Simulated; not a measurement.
# NbF6Li2, PBE: a self-consistent calculation at fixed positions

Program: an electronic-structure code (development build), plane waves with its own PAW datasets. The cell is strained, with displaced atoms. It was generated, and needn't be a real material.

## Input

Lengths are in Å, energies in eV and positions fractional. Keys for the starting density, mixing and convergence are left out.

```yaml
crystal:
  lattice:
    - [2.512792, 4.355914, 0.001598]
    - [-2.517549, 4.358661, -0.001197]
    - [0.002599, 0.000215, 4.677471]
  atoms:
    - { symbol: Nb, position: [0.020568, 0.947054, 0.011146] }
    - { symbol: F, position: [0.351707, 0.628115, 0.318146] }
    - { symbol: F, position: [0.066419, 0.269094, 0.230018] }
    - { symbol: F, position: [0.663699, 0.052029, 0.237569] }
    - { symbol: F, position: [0.006485, 0.657157, 0.73102] }
    - { symbol: F, position: [0.732045, 0.259679, 0.753865] }
    - { symbol: F, position: [0.294651, 0.013092, 0.748538] }
    - { symbol: Li, position: [0.326182, 0.33352, 0.51996] }
    - { symbol: Li, position: [0.674045, 0.707102, 0.455568] }
kpoints:
  mp_grid: { grid: [4, 4, 4], shift: [0.0, 0.0, 0.5] }
magnetization:
  spin_polarized: false
scf:
  occupations: { method: fermi_dirac }
  lower_state_search: "off"
hamiltonian:
  pseudopotentials: { kind: paw }
  xc: pbe
basis:
  ecutwfc: 420
```

## Result

- Free energy: -9821.0259 eV per cell, -1091.2251 eV per atom (its zero depends on the PAW datasets)
- Energy extrapolated to zero smearing: -9820.9035 eV per cell
- Valence electrons: 61
- k-points at the start of the run: 32
- Spin: not polarised

Electrons near each atom are the smooth valence density's integral over a sphere (radii in Å: Nb 1.40, F 0.96, Li 1.40). The spheres may overlap, only waves up to 11 Å⁻¹ are summed, and the values aren't ionic charges.

| Atom | Electrons |
|---|---|
| Nb 1 | 11.78 |
| F 2 | 6.73 |
| F 3 | 6.73 |
| F 4 | 6.77 |
| F 5 | 6.75 |
| F 6 | 6.74 |
| F 7 | 6.74 |
| Li 8 | 3.85 |
| Li 9 | 3.06 |

Long-wave Fourier components of the smooth valence density, as its integral over the cell times exp(-iG·r), in electrons:

| h k l | d, Å | Re | Im |
|---|---|---|---|
| 0 0 1 | 4.678 | 2.87 | -0.37 |
| 0 1 0 | 4.359 | 10.0 | -2.25 |
| 1 1 0 | 4.357 | 8.51 | 3.49 |
| 1 0 0 | 4.355 | 9.44 | -3.50 |
| 0 1 -1 | 3.190 | 11.7 | -1.82 |
| 1 0 1 | 3.189 | 8.81 | 5.32 |
| 1 1 1 | 3.188 | 7.93 | -0.50 |
| 1 1 -1 | 3.188 | 5.85 | 0.62 |
| 0 1 1 | 3.187 | 8.95 | -0.41 |
| 1 0 -1 | 3.186 | 10.8 | -2.54 |
| 1 2 0 | 2.517 | -3.68 | -0.86 |
| 1 -1 0 | 2.515 | -3.58 | 1.15 |
| 2 1 0 | 2.514 | -8.43 | 1.60 |
| 0 0 2 | 2.339 | -18.1 | 0.49 |

This state isn't known to be the ground state.
